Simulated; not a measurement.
# Sn2P2O6H2, PBE: a self-consistent calculation at fixed positions

Program: an electronic-structure code (development build), plane waves with its own PAW datasets. The cell is strained, with displaced atoms. It was generated, and needn't be a real material.

## Input

Lengths are in Å, energies in eV and positions fractional. Keys for the starting density, mixing and convergence are left out.

```yaml
crystal:
  lattice:
    - [4.624243, 0.096359, 4.00749]
    - [3.471864, -6.240996, -0.111049]
    - [2.447592, -0.022944, -4.08229]
  atoms:
    - { symbol: Sn, position: [0.749787, 0.266865, 0.812319] }
    - { symbol: Sn, position: [0.020616, 0.725957, 0.595349] }
    - { symbol: P, position: [0.381678, 0.261272, 0.295076] }
    - { symbol: P, position: [0.656295, 0.700067, 0.025931] }
    - { symbol: O, position: [0.611426, 0.145211, 0.194127] }
    - { symbol: O, position: [0.751013, 0.833571, 0.835731] }
    - { symbol: O, position: [0.165653, 0.440803, 0.965037] }
    - { symbol: O, position: [0.575647, 0.586855, 0.900773] }
    - { symbol: O, position: [0.400373, 0.408071, 0.455699] }
    - { symbol: O, position: [0.769602, 0.605875, 0.388353] }
    - { symbol: H, position: [0.230783, 0.171405, 0.345813] }
    - { symbol: H, position: [0.393722, 0.867996, 0.019874] }
kpoints:
  mp_grid: { grid: [4, 3, 4], shift: [0.0, 0.0, 0.0] }
magnetization:
  spin_polarized: false
scf:
  occupations: { method: fermi_dirac }
  lower_state_search: "off"
hamiltonian:
  pseudopotentials: { kind: paw }
  xc: pbe
basis:
  ecutwfc: 420
```

## Result

- Free energy: -16995.0949 eV per cell, -1416.2579 eV per atom (its zero depends on the PAW datasets)
- Energy extrapolated to zero smearing: -16995.0949 eV per cell
- Valence electrons: 76
- k-points at the start of the run: 26
- Spin: not polarised

Electrons near each atom are the smooth valence density's integral over a sphere (radii in Å: Sn 1.40, P 1.39, O 0.95, H 0.66). The spheres may overlap, only waves up to 11 Å⁻¹ are summed, and the values aren't ionic charges.

| Atom | Electrons |
|---|---|
| Sn 1 | 12.02 |
| Sn 2 | 12.16 |
| P 3 | 8.10 |
| P 4 | 10.04 |
| O 5 | 5.80 |
| O 6 | 5.96 |
| O 7 | 5.77 |
| O 8 | 6.17 |
| O 9 | 5.93 |
| O 10 | 5.81 |
| H 11 | 0.83 |
| H 12 | 0.67 |

Long-wave Fourier components of the smooth valence density, as its integral over the cell times exp(-iG·r), in electrons:

| h k l | d, Å | Re | Im |
|---|---|---|---|
| 0 1 0 | 6.275 | -16.4 | 1.53 |
| 1 0 0 | 5.496 | -3.92 | 18.1 |
| 1 1 0 | 5.369 | -1.94 | 16.9 |
| 0 1 1 | 4.398 | -4.88 | -8.95 |
| 0 0 1 | 4.385 | 2.73 | 10.4 |
| 1 0 -1 | 4.055 | 0.87 | -2.31 |
| 1 -1 0 | 3.486 | 2.91 | -7.77 |
| 1 -1 -1 | 3.444 | -1.07 | 21.0 |
| 1 1 1 | 3.424 | 0.03 | -0.94 |
| 1 2 0 | 3.389 | 2.94 | -10.1 |
| 1 1 -1 | 3.369 | 0.08 | -17.9 |
| 0 2 0 | 3.138 | -14.8 | -2.88 |
| 0 2 1 | 3.128 | -4.51 | -7.83 |
| 0 1 -1 | 3.115 | 7.11 | -3.63 |

This state isn't known to be the ground state.
